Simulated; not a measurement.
# Rb4As2F8Li2, r2SCAN: a self-consistent calculation at fixed positions

Program: an electronic-structure code (development build), plane waves with its own PAW datasets. The cell is a known structure type with other elements put in, then strained and with its atoms displaced. It was generated, and needn't be a real material.

## Input

Lengths are in Å, energies in eV and positions fractional. Keys for the starting density, mixing and convergence are left out.

```yaml
crystal:
  lattice:
    - [6.077903, -0.013373, 7.0e-05]
    - [3.052404, -6.017286, -0.00155]
    - [-9.5e-05, -0.002144, -8.133988]
  atoms:
    - { symbol: Rb, position: [0.400118, 0.199159, 0.002544] }
    - { symbol: Rb, position: [0.601459, 0.801127, 0.490946] }
    - { symbol: As, position: [0.320837, 0.363099, 0.557781] }
    - { symbol: As, position: [0.689554, 0.613287, 0.055458] }
    - { symbol: F, position: [0.179718, 0.661736, 0.52711] }
    - { symbol: F, position: [0.836022, 0.333973, 0.00488] }
    - { symbol: Rb, position: [0.954532, 0.13384, 0.340072] }
    - { symbol: Rb, position: [0.084265, 0.879089, 0.859033] }
    - { symbol: F, position: [0.377163, 0.266438, 0.359394] }
    - { symbol: F, position: [0.633197, 0.729743, 0.866806] }
    - { symbol: Li, position: [0.786693, 0.430803, 0.771776] }
    - { symbol: Li, position: [0.205507, 0.591266, 0.255631] }
    - { symbol: F, position: [0.141101, 0.289124, 0.654274] }
    - { symbol: F, position: [0.885945, 0.716456, 0.161374] }
    - { symbol: F, position: [0.566495, 0.326087, 0.662757] }
    - { symbol: F, position: [0.401608, 0.714433, 0.159742] }
kpoints:
  mp_grid: { grid: [4, 3, 3], shift: [0.0, 0.5, 0.0] }
magnetization:
  spin_polarized: false
scf:
  occupations: { method: fermi_dirac, width: 0.0194 }
  lower_state_search: "off"
hamiltonian:
  pseudopotentials: { kind: paw }
  xc: r2scan
basis:
  ecutwfc: 500
```

## Result

- Free energy: -29723.7128 eV per cell, -1857.7320 eV per atom (its zero depends on the PAW datasets)
- Energy extrapolated to zero smearing: -29723.7101 eV per cell
- Valence electrons: 128
- k-points at the start of the run: 19
- Spin: not polarised

Electrons near each atom are the smooth valence density's integral over a sphere (radii in Å: Rb 1.40, As 1.40, F 0.96, Li 1.40). The spheres may overlap, only waves up to 11 Å⁻¹ are summed, and the values aren't ionic charges.

| Atom | Electrons |
|---|---|
| Rb 1 | 7.49 |
| Rb 2 | 7.49 |
| As 3 | 17.26 |
| As 4 | 16.14 |
| F 5 | 6.78 |
| F 6 | 6.85 |
| Rb 7 | 7.48 |
| Rb 8 | 7.48 |
| F 9 | 6.85 |
| F 10 | 6.87 |
| Li 11 | 3.21 |
| Li 12 | 3.24 |
| F 13 | 6.94 |
| F 14 | 6.79 |
| F 15 | 6.91 |
| F 16 | 6.82 |

Long-wave Fourier components of the smooth valence density, as its integral over the cell times exp(-iG·r), in electrons:

| h k l | d, Å | Re | Im |
|---|---|---|---|
| 0 0 1 | 8.134 | 1.32 | -0.39 |
| 0 1 0 | 6.011 | -24.6 | -0.80 |
| 1 1 0 | 5.434 | -9.66 | -1.49 |
| 1 0 0 | 5.414 | -12.7 | -2.97 |
| 0 1 1 | 4.835 | 10.9 | 18.2 |
| 0 1 -1 | 4.833 | -11.0 | 21.8 |
| 1 1 1 | 4.519 | -0.96 | -29.3 |
| 1 1 -1 | 4.518 | 4.74 | -29.9 |
| 1 0 -1 | 4.508 | -2.10 | 31.1 |
| 1 0 1 | 4.507 | 6.08 | 27.9 |
| 0 0 2 | 4.067 | 20.9 | -15.8 |
| 0 1 2 | 3.369 | -9.47 | 20.5 |
| 0 1 -2 | 3.368 | -10.2 | -21.6 |
| 1 2 0 | 3.352 | 21.2 | 1.91 |

This state isn't known to be the ground state.
